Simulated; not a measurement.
# P2Se2Eu2, PBE with spin-orbit coupling: a self-consistent calculation at fixed positions

Program: an electronic-structure code (development build), plane waves with its own PAW datasets. The cell is a known structure type with other elements put in, at an estimated volume. It was generated, and needn't be a real material.

## Input

Lengths are in Å, energies in eV and positions fractional. Keys for the starting density, mixing and convergence are left out.

```yaml
crystal:
  lattice:
    - [4.155049, 0.0, 0.0]
    - [0.0, 4.155049, 0.0]
    - [0.0, 0.0, 8.607714]
  atoms:
    - { symbol: P, position: [0.0, 0.0, 0.0] }
    - { symbol: P, position: [0.5, 0.5, 0.0] }
    - { symbol: Se, position: [0.5, 0.0, 0.6435] }
    - { symbol: Se, position: [0.0, 0.5, 0.3565] }
    - { symbol: Eu, position: [0.5, 0.0, 0.261], spin: 7, spin_axis: [0.0, 0.0, 1.0] }
    - { symbol: Eu, position: [0.0, 0.5, 0.739], spin: -7, spin_axis: [0.0, 0.0, 1.0] }
kpoints:
  mp_grid: { grid: [4, 4, 2], shift: [0.5, 0.5, 0.5] }
magnetization:
  noncollinear: true
  spin_orbit: true
scf:
  occupations: { method: fermi_dirac, width: 0.1402 }
hamiltonian:
  pseudopotentials: { kind: paw_fr }
  xc: pbe
basis:
  ecutwfc: 420
```

## Result

- Free energy: -30007.6584 eV per cell, -5001.2764 eV per atom (its zero depends on the PAW datasets)
- Energy extrapolated to zero smearing: -30007.3857 eV per cell
- Valence electrons: 76
- k-points at the start of the run: 4
- Spin: spinor wavefunctions
- Total spin moment of the cell: about (0.0, 0.0, 0.0) μB

Electrons near each atom are the smooth valence density's integral over a sphere (radii in Å: P 1.39, Se 1.40, Eu 1.40). The spheres may overlap, only waves up to 11 Å⁻¹ are summed, and the values aren't ionic charges. The spin moments are the program's own, under a smooth weight round each atom that overlaps its neighbours', so an atom can show some of a neighbour's spin and they needn't add up to the total.

| Atom | Electrons | Spin moment (x, y, z), μB |
|---|---|---|
| P 1 | 4.13 | 0.00, 0.00, 0.00 |
| P 2 | 4.13 | 0.00, 0.00, 0.00 |
| Se 3 | 14.97 | 0.00, 0.00, 0.06 |
| Se 4 | 14.97 | 0.00, 0.00, -0.06 |
| Eu 5 | 14.71 | 0.00, 0.00, 6.08 |
| Eu 6 | 14.71 | 0.00, 0.00, -6.08 |

Long-wave Fourier components of the smooth valence density, as its integral over the cell times exp(-iG·r), in electrons:

| h k l | d, Å | Re | Im |
|---|---|---|---|
| 0 0 1 | 8.608 | -12.2 | 0.00 |
| 0 0 2 | 4.304 | -24.6 | 0.00 |
| 0 1 1 | 3.742 | 0.00 | -3.31 |
| 0 1 -1 | 3.742 | 0.00 | 3.31 |
| 1 0 1 | 3.742 | 0.00 | 3.31 |
| 1 0 -1 | 3.742 | 0.00 | -3.31 |
| 0 1 2 | 2.989 | 0.00 | -18.6 |
| 0 1 -2 | 2.989 | 0.00 | 18.6 |
| 1 0 2 | 2.989 | 0.00 | 18.6 |
| 1 0 -2 | 2.989 | 0.00 | -18.6 |
| 1 1 0 | 2.938 | -37.0 | 0.00 |
| 1 -1 0 | 2.938 | -37.0 | 0.00 |
| 0 0 3 | 2.869 | 25.8 | 0.00 |
| 1 1 1 | 2.780 | 16.9 | 0.00 |

This state isn't known to be the ground state.
